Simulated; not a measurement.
# Rh2Nd4O8, r2SCAN: a self-consistent calculation at fixed positions

Program: an electronic-structure code (development build), plane waves with its own PAW datasets. The cell is a known structure type with other elements put in, at an estimated volume. It was generated, and needn't be a real material.

## Input

Lengths are in Å, energies in eV and positions fractional. Keys for the starting density, mixing and convergence are left out.

```yaml
crystal:
  lattice:
    - [-5.367855, 0.0, 0.0]
    - [0.0, -5.585697, 0.0]
    - [2.683928, 0.0, 6.042739]
  atoms:
    - { symbol: Rh, position: [0.0, 0.0, 0.0] }
    - { symbol: Rh, position: [0.5, 0.5, 0.0] }
    - { symbol: Nd, position: [0.363, 0.0173, 0.726] }
    - { symbol: Nd, position: [0.863, 0.4827, 0.726] }
    - { symbol: Nd, position: [0.637, 0.9827, 0.274] }
    - { symbol: Nd, position: [0.137, 0.5173, 0.274] }
    - { symbol: O, position: [0.7323, 0.75, 0.9646] }
    - { symbol: O, position: [0.7677, 0.25, 0.0354] }
    - { symbol: O, position: [0.2677, 0.25, 0.0354] }
    - { symbol: O, position: [0.2323, 0.75, 0.9646] }
    - { symbol: O, position: [0.1806, 0.9348, 0.3612] }
    - { symbol: O, position: [0.6806, 0.5652, 0.3612] }
    - { symbol: O, position: [0.8194, 0.0652, 0.6388] }
    - { symbol: O, position: [0.3194, 0.4348, 0.6388] }
kpoints:
  mp_grid: { grid: [4, 3, 3], shift: [0.0, 0.0, 0.5] }
magnetization:
  spin_polarized: false
scf:
  occupations: { method: fermi_dirac }
  lower_state_search: standard
hamiltonian:
  pseudopotentials: { kind: paw }
  xc: r2scan
basis:
  ecutwfc: 500
```

## Result

- Free energy: -46763.5601 eV per cell, -3340.2543 eV per atom (its zero depends on the PAW datasets)
- Energy extrapolated to zero smearing: -46762.8584 eV per cell
- Valence electrons: 138
- k-points at the start of the run: 14
- Spin: not polarised

Electrons near each atom are the smooth valence density's integral over a sphere (radii in Å: Rh 1.40, Nd 1.40, O 0.95). The spheres may overlap, only waves up to 11 Å⁻¹ are summed, and the values aren't ionic charges.

| Atom | Electrons |
|---|---|
| Rh 1 | 17.06 |
| Rh 2 | 17.06 |
| Nd 3 | 11.60 |
| Nd 4 | 11.60 |
| Nd 5 | 11.60 |
| Nd 6 | 11.60 |
| O 7 | 5.85 |
| O 8 | 5.85 |
| O 9 | 5.85 |
| O 10 | 5.85 |
| O 11 | 5.68 |
| O 12 | 5.68 |
| O 13 | 5.68 |
| O 14 | 5.68 |

Long-wave Fourier components of the smooth valence density, as its integral over the cell times exp(-iG·r), in electrons:

| h k l | d, Å | Re | Im |
|---|---|---|---|
| 0 0 1 | 6.043 | 30.6 | 0.00 |
| 0 1 1 | 4.102 | 5.65 | 0.00 |
| 0 1 -1 | 4.102 | -5.65 | 0.00 |
| 1 1 0 | 3.686 | 11.1 | 0.00 |
| 1 1 -1 | 3.686 | 11.1 | 0.00 |
| 1 -1 0 | 3.686 | 11.1 | 0.00 |
| 1 -1 -1 | 3.686 | 11.1 | 0.00 |
| 0 0 2 | 3.021 | 9.34 | 0.00 |
| 0 2 0 | 2.793 | 38.2 | 0.00 |
| 1 1 1 | 2.791 | 24.9 | 0.00 |
| 1 1 -2 | 2.791 | 24.9 | 0.00 |
| 1 -1 1 | 2.791 | 24.9 | 0.00 |
| 1 -1 -2 | 2.791 | 24.9 | 0.00 |
| 2 0 -1 | 2.684 | 42.1 | 0.00 |

This state isn't known to be the ground state.
